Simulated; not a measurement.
# H4K2N2, r2SCAN: a self-consistent calculation at fixed positions

Program: an electronic-structure code (development build), plane waves with its own PAW datasets. The cell is strained, with displaced atoms. It was generated, and needn't be a real material.

## Input

Lengths are in Å, energies in eV and positions fractional. Keys for the starting density, mixing and convergence are left out.

```yaml
crystal:
  lattice:
    - [4.654712, -0.220019, -0.02185]
    - [-0.1873, 3.814211, 0.131143]
    - [-0.66779, 0.238143, 6.254276]
  atoms:
    - { symbol: H, position: [0.29106, 0.045484, 0.882598] }
    - { symbol: H, position: [0.711581, 0.539567, 0.117723] }
    - { symbol: H, position: [0.706478, 0.957318, 0.123546] }
    - { symbol: H, position: [0.281251, 0.456229, 0.879734] }
    - { symbol: K, position: [0.228679, 0.255664, 0.294285] }
    - { symbol: K, position: [0.775629, 0.753334, 0.708955] }
    - { symbol: "N", position: [0.292046, 0.248243, 0.775012] }
    - { symbol: "N", position: [0.711889, 0.748823, 0.221696] }
kpoints:
  mp_grid: { grid: [4, 5, 3], shift: [0.0, 0.5, 0.5] }
magnetization:
  spin_polarized: false
scf:
  occupations: { method: fermi_dirac }
  lower_state_search: "off"
hamiltonian:
  pseudopotentials: { kind: paw }
  xc: r2scan
basis:
  ecutwfc: 500
```

## Result

- Free energy: -3921.3714 eV per cell, -490.1714 eV per atom (its zero depends on the PAW datasets)
- Energy extrapolated to zero smearing: -3921.3714 eV per cell
- Valence electrons: 32
- k-points at the start of the run: 31
- Spin: not polarised

Electrons near each atom are the smooth valence density's integral over a sphere (radii in Å: H 0.66, K 1.40, N 1.02). The spheres may overlap, only waves up to 11 Å⁻¹ are summed, and the values aren't ionic charges.

| Atom | Electrons |
|---|---|
| H 1 | 1.04 |
| H 2 | 0.89 |
| H 3 | 1.07 |
| H 4 | 0.88 |
| K 5 | 7.84 |
| K 6 | 7.84 |
| N 7 | 5.17 |
| N 8 | 5.20 |

Long-wave Fourier components of the smooth valence density, as the integral over the cell of the density times exp(-iG·r), in electrons:

| h k l | d, Å | Re | Im |
|---|---|---|---|
| 0 0 1 | 6.240 | 0.03 | 0.04 |
| 1 0 0 | 4.612 | -0.99 | -0.01 |
| 1 0 -1 | 3.912 | 0.53 | 0.10 |
| 0 1 0 | 3.795 | -0.11 | -0.01 |
| 1 0 1 | 3.535 | -2.94 | 0.27 |
| 0 1 1 | 3.343 | -2.30 | 0.52 |
| 0 1 -1 | 3.150 | 2.22 | -0.18 |
| 0 0 2 | 3.120 | -15.9 | 0.05 |
| 1 -1 0 | 3.066 | 18.0 | 0.00 |
| 1 -1 -1 | 2.899 | -4.37 | -0.10 |
| 1 1 0 | 2.811 | -16.6 | 0.41 |
| 1 0 -2 | 2.721 | -8.34 | -0.07 |
| 1 -1 1 | 2.626 | 1.96 | -0.05 |
| 1 1 -1 | 2.577 | 3.67 | -0.12 |

This state isn't known to be the ground state.
